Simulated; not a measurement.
# BSe, a composed functional: a self-consistent calculation at fixed positions

Program: an electronic-structure code (development build), plane waves with its own PAW datasets. The cell is a known structure type with other elements put in, then strained and with its atoms displaced. It was generated, and needn't be a real material.

## Input

Lengths are in Å, energies in eV and positions fractional. Keys for the starting density, mixing and convergence are left out.

```yaml
crystal:
  lattice:
    - [-0.014065, 2.725161, 2.53898]
    - [2.57453, 0.057379, 2.467536]
    - [2.56016, 2.639347, 0.071749]
  atoms:
    - { symbol: B, position: [0.967386, 0.979549, 0.030909] }
    - { symbol: Se, position: [0.491187, 0.538842, 0.512365] }
kpoints:
  mp_grid: { grid: [6, 6, 6], shift: [0.5, 0.5, 0.0] }
magnetization:
  spin_polarized: false
scf:
  occupations: { method: fermi_dirac, width: 0.0176 }
  lower_state_search: "off"
hamiltonian:
  pseudopotentials: { kind: paw }
  xc: { exchange: { slater: 0.28, rpw86: 0.72 }, correlation: lyp }
basis:
  ecutwfc: 420
```

## Result

- Free energy: -5610.8607 eV per cell, -2805.4304 eV per atom (its zero depends on the PAW datasets)
- Energy extrapolated to zero smearing: -5610.8605 eV per cell
- Valence electrons: 19
- k-points at the start of the run: 108
- Spin: not polarised

Electrons near each atom are the smooth valence density's integral over a sphere (radii in Å: B 1.15, Se 1.40). The spheres may overlap, only waves up to 11 Å⁻¹ are summed, and the values aren't ionic charges.

| Atom | Electrons |
|---|---|
| B 1 | 2.25 |
| Se 2 | 14.88 |

Long-wave Fourier components of the smooth valence density, as its integral over the cell times exp(-iG·r), in electrons:

| h k l | d, Å | Re | Im |
|---|---|---|---|
| 1 0 0 | 3.023 | -9.65 | -0.34 |
| 1 1 1 | 3.002 | -9.22 | 3.03 |
| 0 1 0 | 2.912 | -9.13 | 2.72 |
| 0 0 1 | 2.892 | -9.40 | 0.59 |
| 1 0 1 | 2.650 | 10.9 | -0.22 |
| 0 1 1 | 2.574 | 10.2 | -3.14 |
| 1 1 0 | 2.465 | 10.0 | -1.50 |
| 2 1 1 | 1.857 | 7.31 | -1.41 |
| 1 -1 0 | 1.857 | 7.18 | 2.14 |
| 1 1 2 | 1.837 | 6.98 | -2.41 |
| 1 2 1 | 1.781 | 6.21 | -3.29 |
| 1 0 -1 | 1.780 | 6.99 | 1.00 |
| 0 1 -1 | 1.756 | 6.87 | -1.04 |
| 2 0 1 | 1.614 | -6.03 | -0.17 |

This state isn't known to be the ground state.
